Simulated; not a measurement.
# Mn2Cl4, PBEsol +U: a self-consistent calculation at fixed positions

Program: an electronic-structure code (development build), plane waves with its own PAW datasets. The cell is a known structure type with other elements put in, at an estimated volume. It was generated, and needn't be a real material.

## Input

Lengths are in Å, energies in eV and positions fractional. Keys for the starting density, mixing and convergence are left out.

```yaml
crystal:
  lattice:
    - [6.08985314, 0.0, 0.0]
    - [0.0, 6.08985314, 0.0]
    - [0.0, 0.0, 4.00317517]
  atoms:
    - { symbol: Mn, position: [0.0, 0.0, 0.0], spin: 5.0 }
    - { symbol: Mn, position: [0.5, 0.5, 0.5], spin: -5.0 }
    - { symbol: Cl, position: [0.304, 0.304, 0.0] }
    - { symbol: Cl, position: [0.696, 0.696, 0.0] }
    - { symbol: Cl, position: [0.804, 0.196, 0.5] }
    - { symbol: Cl, position: [0.196, 0.804, 0.5] }
kpoints:
  mp_grid: { grid: [3, 3, 5], shift: [0.5, 0.5, 0.0] }
magnetization:
  spin_polarized: true
scf:
  occupations: { method: fermi_dirac }
hamiltonian:
  pseudopotentials: { kind: paw }
  xc: pbesol
  hubbard:
    projectors: all-electron-ortho-atomic
    sites: [{ species: Mn, l: d, u_eff: 4.67 }]
basis:
  ecutwfc: 420
```

## Result

- Free energy: -11984.9849 eV per cell, -1997.4975 eV per atom (its zero depends on the PAW datasets)
- Energy extrapolated to zero smearing: -11984.9849 eV per cell
- Valence electrons: 58
- k-points at the start of the run: 12
- Spin: collinear
- Total spin moment of the cell: about 0.0 μB

Electrons near each atom are the smooth valence density's integral over a sphere (radii in Å: Mn 1.40, Cl 1.28). The spheres may overlap, only waves up to 11 Å⁻¹ are summed, and the values aren't ionic charges. The spin moments are the program's own, from other spheres that don't overlap.

| Atom | Electrons | Spin moment, μB |
|---|---|---|
| Mn 1 | 13.65 | 4.56 |
| Mn 2 | 13.65 | -4.56 |
| Cl 3 | 6.21 | -0.01 |
| Cl 4 | 6.21 | -0.01 |
| Cl 5 | 6.21 | 0.01 |
| Cl 6 | 6.21 | 0.01 |

Long-wave Fourier components of the smooth valence density, as its integral over the cell times exp(-iG·r), in electrons:

| h k l | d, Å | Re | Im |
|---|---|---|---|
| 1 1 0 | 4.306 | 26.1 | 0.00 |
| 1 -1 0 | 4.306 | 26.1 | 0.00 |
| 0 1 1 | 3.345 | 16.2 | 0.00 |
| 0 1 -1 | 3.345 | 16.2 | 0.00 |
| 1 0 1 | 3.345 | 16.2 | 0.00 |
| 1 0 -1 | 3.345 | 16.2 | 0.00 |
| 0 2 0 | 3.045 | 9.61 | 0.00 |
| 2 0 0 | 3.045 | 9.61 | 0.00 |
| 1 1 1 | 2.932 | -12.1 | 0.00 |
| 1 1 -1 | 2.932 | -12.1 | 0.00 |
| 1 -1 1 | 2.932 | 12.1 | 0.00 |
| 1 -1 -1 | 2.932 | 12.1 | 0.00 |
| 1 2 0 | 2.724 | 7.14 | 0.00 |
| 1 -2 0 | 2.724 | -7.14 | 0.00 |

This state isn't known to be the ground state.
